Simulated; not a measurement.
# LiPt, r2SCAN: a self-consistent calculation at fixed positions

Program: an electronic-structure code (development build), plane waves with its own PAW datasets. The cell is strained, with displaced atoms. It was generated, and needn't be a real material.

## Input

Lengths are in Å, energies in eV and positions fractional. Keys for the starting density, mixing and convergence are left out.

```yaml
crystal:
  lattice:
    - [2.713476, -0.011405, -0.004142]
    - [-1.366615, 2.373272, 0.00692]
    - [-0.006417, 0.008674, 4.206506]
  atoms:
    - { symbol: Li, position: [0.370394, 0.678172, 0.549269] }
    - { symbol: Pt, position: [0.98422, 0.022702, 0.057424] }
kpoints:
  mp_grid: { grid: [8, 7, 4], shift: [0.5, 0.5, 0.0] }
magnetization:
  spin_polarized: false
scf:
  occupations: { method: fermi_dirac }
  lower_state_search: "off"
hamiltonian:
  pseudopotentials: { kind: paw }
  xc: r2scan
basis:
  ecutwfc: 500
```

## Result

- Free energy: -12743.1999 eV per cell, -6371.6000 eV per atom (its zero depends on the PAW datasets)
- Energy extrapolated to zero smearing: -12743.1920 eV per cell
- Valence electrons: 21
- k-points at the start of the run: 112
- Spin: not polarised

Electrons near each atom are the smooth valence density's integral over a sphere (radii in Å: Li 1.40, Pt 1.40). The spheres may overlap, only waves up to 11 Å⁻¹ are summed, and the values aren't ionic charges.

| Atom | Electrons |
|---|---|
| Li 1 | 3.12 |
| Pt 2 | 17.13 |

Long-wave Fourier components of the smooth valence density, as its integral over the cell times exp(-iG·r), in electrons:

| h k l | d, Å | Re | Im |
|---|---|---|---|
| 0 0 1 | 4.207 | 10.8 | -4.21 |
| 0 1 0 | 2.368 | 7.49 | 0.31 |
| 1 -1 0 | 2.363 | 7.44 | 3.53 |
| 1 0 0 | 2.346 | 7.05 | -0.38 |
| 0 0 2 | 2.103 | 6.28 | -5.32 |
| 0 1 1 | 2.067 | 6.12 | -4.76 |
| 1 -1 -1 | 2.064 | 6.49 | 2.62 |
| 0 1 -1 | 2.060 | 7.59 | 0.35 |
| 1 -1 1 | 2.056 | 6.71 | -2.31 |
| 1 0 -1 | 2.049 | 6.62 | 4.33 |
| 1 0 1 | 2.048 | 7.76 | -0.99 |
| 0 1 2 | 1.576 | 2.68 | -1.61 |
| 1 -1 -2 | 1.575 | 1.09 | 3.81 |
| 0 1 -2 | 1.569 | 2.01 | 2.66 |

This state isn't known to be the ground state.
